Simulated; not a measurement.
# Tl4Gd8, PBE: a self-consistent calculation at fixed positions

Program: an electronic-structure code (development build), plane waves with its own PAW datasets. The cell is strained, with displaced atoms. It was generated, and needn't be a real material.

## Input

Lengths are in Å, energies in eV and positions fractional. Keys for the starting density, mixing and convergence are left out.

```yaml
crystal:
  lattice:
    - [2.564156, 4.511235, -6.647443]
    - [-2.653122, 4.59752, 0.024243]
    - [2.545422, 4.57026, 6.680912]
  atoms:
    - { symbol: Tl, position: [0.050206, 0.335524, 0.290289] }
    - { symbol: Tl, position: [0.542506, 0.332488, 0.797325] }
    - { symbol: Tl, position: [0.462135, 0.658688, 0.206402] }
    - { symbol: Tl, position: [0.948197, 0.673878, 0.703261] }
    - { symbol: Gd, position: [0.296199, 0.340974, 0.042238] }
    - { symbol: Gd, position: [0.793387, 0.330646, 0.547264] }
    - { symbol: Gd, position: [0.204897, 0.655979, 0.460122] }
    - { symbol: Gd, position: [0.704696, 0.66326, 0.957769] }
    - { symbol: Gd, position: [0.99824, 0.995253, 0.010378] }
    - { symbol: Gd, position: [0.497948, 0.996985, 0.502691] }
    - { symbol: Gd, position: [0.248956, 0.996806, 0.749339] }
    - { symbol: Gd, position: [0.737617, 0.006276, 0.252343] }
kpoints:
  mp_grid: { grid: [3, 4, 3], shift: [0.0, 0.0, 0.0] }
magnetization:
  spin_polarized: false
scf:
  occupations: { method: fermi_dirac }
  lower_state_search: "off"
hamiltonian:
  pseudopotentials: { kind: paw }
  xc: pbe
basis:
  ecutwfc: 420
```

## Result

- Free energy: -120382.3459 eV per cell, -10031.8622 eV per atom (its zero depends on the PAW datasets)
- Energy extrapolated to zero smearing: -120379.2022 eV per cell
- Valence electrons: 196
- k-points at the start of the run: 19
- Spin: not polarised

Electrons near each atom are the smooth valence density's integral over a sphere (radii in Å: Tl 1.40, Gd 1.40). The spheres may overlap, only waves up to 11 Å⁻¹ are summed, and the values aren't ionic charges.

| Atom | Electrons |
|---|---|
| Tl 1 | 11.52 |
| Tl 2 | 11.53 |
| Tl 3 | 11.53 |
| Tl 4 | 11.52 |
| Gd 5 | 15.96 |
| Gd 6 | 15.96 |
| Gd 7 | 15.96 |
| Gd 8 | 15.96 |
| Gd 9 | 15.92 |
| Gd 10 | 15.94 |
| Gd 11 | 15.93 |
| Gd 12 | 15.94 |

Long-wave Fourier components of the smooth valence density, as its integral over the cell times exp(-iG·r), in electrons:

| h k l | d, Å | Re | Im |
|---|---|---|---|
| 0 0 1 | 7.446 | 0.01 | -0.26 |
| 1 0 0 | 7.432 | -1.90 | 0.44 |
| 1 0 -1 | 6.664 | -0.51 | 0.16 |
| 0 1 1 | 4.947 | -1.91 | 0.51 |
| 1 1 0 | 4.916 | -0.20 | 1.92 |
| 1 1 1 | 4.568 | 12.6 | 0.55 |
| 0 1 0 | 4.567 | 6.61 | -0.01 |
| 1 0 1 | 4.482 | 5.32 | 0.50 |
| 1 0 -2 | 3.984 | 0.21 | 1.69 |
| 2 0 -1 | 3.977 | 4.77 | 1.75 |
| 0 1 2 | 3.784 | -13.9 | -0.31 |
| 1 -1 -1 | 3.779 | 13.0 | -0.55 |
| 1 1 -1 | 3.755 | -12.4 | -0.46 |
| 2 1 0 | 3.752 | 14.2 | 0.42 |

This state isn't known to be the ground state.
